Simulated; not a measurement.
# Ge4Rh4Lu4, a composed functional: a self-consistent calculation at fixed positions

Program: an electronic-structure code (development build), plane waves with its own PAW datasets. The cell is strained, with displaced atoms. It was generated, and needn't be a real material.

## Input

Lengths are in Å, energies in eV and positions fractional. Keys for the starting density, mixing and convergence are left out.

```yaml
crystal:
  lattice:
    - [6.774645, -0.075419, -0.033525]
    - [-0.047204, 4.124734, -0.146408]
    - [-0.037292, -0.260208, 7.476513]
  atoms:
    - { symbol: Ge, position: [0.822096, 0.259811, 0.604231] }
    - { symbol: Ge, position: [0.717072, 0.784815, 0.1218] }
    - { symbol: Ge, position: [0.30756, 0.264568, 0.901043] }
    - { symbol: Ge, position: [0.252945, 0.759159, 0.428086] }
    - { symbol: Rh, position: [0.161796, 0.226687, 0.538143] }
    - { symbol: Rh, position: [0.364669, 0.74812, 0.09305] }
    - { symbol: Rh, position: [0.644396, 0.236431, 0.907646] }
    - { symbol: Rh, position: [0.851055, 0.747248, 0.444178] }
    - { symbol: Lu, position: [0.552262, 0.325662, 0.322141] }
    - { symbol: Lu, position: [0.029208, 0.734536, 0.784117] }
    - { symbol: Lu, position: [0.020806, 0.224969, 0.229993] }
    - { symbol: Lu, position: [0.44594, 0.759803, 0.737956] }
kpoints:
  mp_grid: { grid: [3, 5, 3], shift: [0.0, 0.0, 0.5] }
magnetization:
  spin_polarized: false
scf:
  occupations: { method: gaussian, width: 0.033 }
  lower_state_search: "off"
hamiltonian:
  pseudopotentials: { kind: paw }
  xc:
    exchange: { pbe: { weight: 1.0, kappa: 0.47, mu: 0.1002 } }
    correlation: lda
basis:
  ecutwfc: 420
```

## Result

- Free energy: -101092.7517 eV per cell, -8424.3960 eV per atom (its zero depends on the PAW datasets)
- Energy extrapolated to zero smearing: -101092.7492 eV per cell
- Valence electrons: 224
- k-points at the start of the run: 23
- Spin: not polarised

Electrons near each atom are the smooth valence density's integral over a sphere (radii in Å: Ge 1.40, Rh 1.40, Lu 1.40). The spheres may overlap, only waves up to 11 Å⁻¹ are summed, and the values aren't ionic charges.

| Atom | Electrons |
|---|---|
| Ge 1 | 13.58 |
| Ge 2 | 13.33 |
| Ge 3 | 13.64 |
| Ge 4 | 13.72 |
| Rh 5 | 16.91 |
| Rh 6 | 16.54 |
| Rh 7 | 16.50 |
| Rh 8 | 16.62 |
| Lu 9 | 23.09 |
| Lu 10 | 23.09 |
| Lu 11 | 23.13 |
| Lu 12 | 23.35 |

Long-wave Fourier components of the smooth valence density, as the integral over the cell of the density times exp(-iG·r), in electrons:

| h k l | d, Å | Re | Im |
|---|---|---|---|
| 0 0 1 | 7.462 | -9.92 | 1.02 |
| 1 0 0 | 6.773 | -2.34 | -8.27 |
| 1 0 -1 | 5.043 | -34.3 | 0.00 |
| 1 0 1 | 4.988 | -10.3 | -1.28 |
| 0 1 0 | 4.116 | -2.70 | 2.36 |
| 0 0 2 | 3.731 | -23.1 | 15.3 |
| 0 1 -1 | 3.717 | 29.8 | 3.10 |
| 1 -1 0 | 3.554 | -3.35 | 2.83 |
| 0 1 1 | 3.502 | -21.8 | 8.06 |
| 1 1 0 | 3.482 | 19.3 | -6.80 |
| 2 0 0 | 3.386 | 16.5 | 1.23 |
| 1 0 -2 | 3.284 | -5.84 | 11.4 |
| 1 -1 1 | 3.280 | 3.79 | -16.3 |
| 1 0 2 | 3.253 | 2.93 | -12.0 |

This state isn't known to be the ground state.
